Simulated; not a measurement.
# Cd2P2S6, r2SCAN: a self-consistent calculation at fixed positions

Program: an electronic-structure code (development build), plane waves with its own PAW datasets. The cell is disordered. It was generated, and needn't be a real material.

## Input

Lengths are in Å, energies in eV and positions fractional. Keys for the starting density, mixing and convergence are left out.

```yaml
crystal:
  lattice:
    - [6.000287, -0.415307, -0.265824]
    - [0.658912, 6.732378, 1.372234]
    - [-1.917809, -0.222397, 6.075638]
  atoms:
    - { symbol: Cd, position: [0.902952, 0.388894, 0.70866] }
    - { symbol: Cd, position: [0.554869, 0.674259, 0.232412] }
    - { symbol: P, position: [0.651855, 0.265197, 0.115613] }
    - { symbol: P, position: [0.157817, 0.932381, 0.290871] }
    - { symbol: S, position: [0.738843, 0.946388, 0.912029] }
    - { symbol: S, position: [0.277036, 0.037774, 0.901187] }
    - { symbol: S, position: [0.280139, 0.690807, 0.712994] }
    - { symbol: S, position: [0.039026, 0.518126, 0.188526] }
    - { symbol: S, position: [0.374412, 0.293712, 0.567441] }
    - { symbol: S, position: [0.83046, 0.987431, 0.508178] }
kpoints:
  mp_grid: { grid: [3, 3, 3], shift: [0.0, 0.5, 0.0] }
magnetization:
  spin_polarized: false
scf:
  occupations: { method: gaussian, width: 0.024 }
  lower_state_search: "off"
hamiltonian:
  pseudopotentials: { kind: paw }
  xc: r2scan
basis:
  ecutwfc: 500
```

## Result

- Free energy: -23480.9625 eV per cell, -2348.0963 eV per atom (its zero depends on the PAW datasets)
- Energy extrapolated to zero smearing: -23480.9625 eV per cell
- Valence electrons: 86
- k-points at the start of the run: 14
- Spin: not polarised

Electrons near each atom are the smooth valence density's integral over a sphere (radii in Å: Cd 1.40, P 1.39, S 1.32). The spheres may overlap, only waves up to 11 Å⁻¹ are summed, and the values aren't ionic charges.

| Atom | Electrons |
|---|---|
| Cd 1 | 18.36 |
| Cd 2 | 18.42 |
| P 3 | 3.77 |
| P 4 | 3.74 |
| S 5 | 4.92 |
| S 6 | 4.95 |
| S 7 | 4.92 |
| S 8 | 4.92 |
| S 9 | 4.87 |
| S 10 | 4.93 |

Long-wave Fourier components of the smooth valence density, as the integral over the cell of the density times exp(-iG·r), in electrons:

| h k l | d, Å | Re | Im |
|---|---|---|---|
| 0 1 0 | 6.832 | -12.5 | 3.48 |
| 0 0 1 | 5.936 | -1.25 | 1.21 |
| 1 0 0 | 5.650 | -0.71 | 10.8 |
| 1 0 -1 | 5.054 | -5.60 | -21.5 |
| 0 1 1 | 4.832 | 26.1 | 4.12 |
| 1 1 0 | 4.504 | -0.34 | -22.5 |
| 1 -1 0 | 4.218 | -6.26 | 11.6 |
| 0 1 -1 | 4.196 | -17.9 | 5.41 |
| 1 -1 -1 | 4.187 | -6.01 | 21.8 |
| 1 1 -1 | 3.950 | 0.01 | 2.69 |
| 1 0 1 | 3.530 | -5.08 | 20.4 |
| 0 2 0 | 3.416 | -0.29 | 4.13 |
| 1 1 1 | 3.310 | -3.27 | -6.18 |
| 0 2 1 | 3.160 | -20.7 | 1.63 |

This state isn't known to be the ground state.
